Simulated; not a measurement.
# O8Mo2Hg2, PBE: a self-consistent calculation at fixed positions

Program: an electronic-structure code (development build), plane waves with its own PAW datasets. The cell is strained, with displaced atoms. It was generated, and needn't be a real material.

## Input

Lengths are in Å, energies in eV and positions fractional. Keys for the starting density, mixing and convergence are left out.

```yaml
crystal:
  lattice:
    - [0.011422, 6.083258, -0.024072]
    - [5.726219, -3.030988, 0.014194]
    - [1.98288, 0.022646, -4.805373]
  atoms:
    - { symbol: O, position: [0.168871, 0.172426, 0.974318] }
    - { symbol: O, position: [0.99205, 0.806098, 0.551077] }
    - { symbol: O, position: [0.838154, 0.792765, 0.042007] }
    - { symbol: O, position: [0.02614, 0.189507, 0.501336] }
    - { symbol: O, position: [0.500709, 0.2605, 0.515726] }
    - { symbol: O, position: [0.274307, 0.765073, 0.002064] }
    - { symbol: O, position: [0.504288, 0.744438, 0.483053] }
    - { symbol: O, position: [0.702656, 0.196088, 0.001223] }
    - { symbol: Mo, position: [0.20321, 0.974068, 0.73721] }
    - { symbol: Mo, position: [0.803458, 0.022223, 0.230739] }
    - { symbol: Hg, position: [0.478702, 0.485214, 0.007998] }
    - { symbol: Hg, position: [0.001179, 0.484562, 0.512587] }
kpoints:
  mp_grid: { grid: [4, 4, 4], shift: [0.0, 0.0, 0.5] }
magnetization:
  spin_polarized: false
scf:
  occupations: { method: fermi_dirac }
  lower_state_search: "off"
hamiltonian:
  pseudopotentials: { kind: paw }
  xc: pbe
basis:
  ecutwfc: 420
```

## Result

- Free energy: -42073.3919 eV per cell, -3506.1160 eV per atom (its zero depends on the PAW datasets)
- Energy extrapolated to zero smearing: -42073.3917 eV per cell
- Valence electrons: 116
- k-points at the start of the run: 32
- Spin: not polarised

Electrons near each atom are the smooth valence density's integral over a sphere (radii in Å: O 0.95, Mo 1.40, Hg 1.40). The spheres may overlap, only waves up to 11 Å⁻¹ are summed, and the values aren't ionic charges.

| Atom | Electrons |
|---|---|
| O 1 | 5.64 |
| O 2 | 5.74 |
| O 3 | 5.57 |
| O 4 | 5.64 |
| O 5 | 5.59 |
| O 6 | 5.64 |
| O 7 | 5.54 |
| O 8 | 5.75 |
| Mo 9 | 13.60 |
| Mo 10 | 13.35 |
| Hg 11 | 18.46 |
| Hg 12 | 18.54 |

Long-wave Fourier components of the smooth valence density, as its integral over the cell times exp(-iG·r), in electrons:

| h k l | d, Å | Re | Im |
|---|---|---|---|
| 0 1 0 | 5.299 | -2.00 | -2.10 |
| 1 0 0 | 5.277 | 9.85 | -3.30 |
| 1 -1 0 | 5.275 | 9.21 | 1.08 |
| 0 0 1 | 4.806 | 0.51 | 1.57 |
| 0 1 1 | 4.519 | 2.02 | 0.79 |
| 1 0 1 | 3.962 | -7.02 | 2.92 |
| 1 -1 -1 | 3.928 | 3.89 | 2.43 |
| 1 -1 1 | 3.268 | 39.0 | -1.81 |
| 1 0 -1 | 3.249 | -40.0 | -2.82 |
| 1 1 1 | 3.087 | 38.4 | 5.81 |
| 1 -2 -1 | 3.070 | -42.5 | 3.71 |
| 1 1 0 | 3.056 | 11.7 | 2.67 |
| 1 -2 0 | 3.054 | 2.96 | -1.31 |
| 2 -1 0 | 3.042 | -26.5 | -1.45 |

This state isn't known to be the ground state.
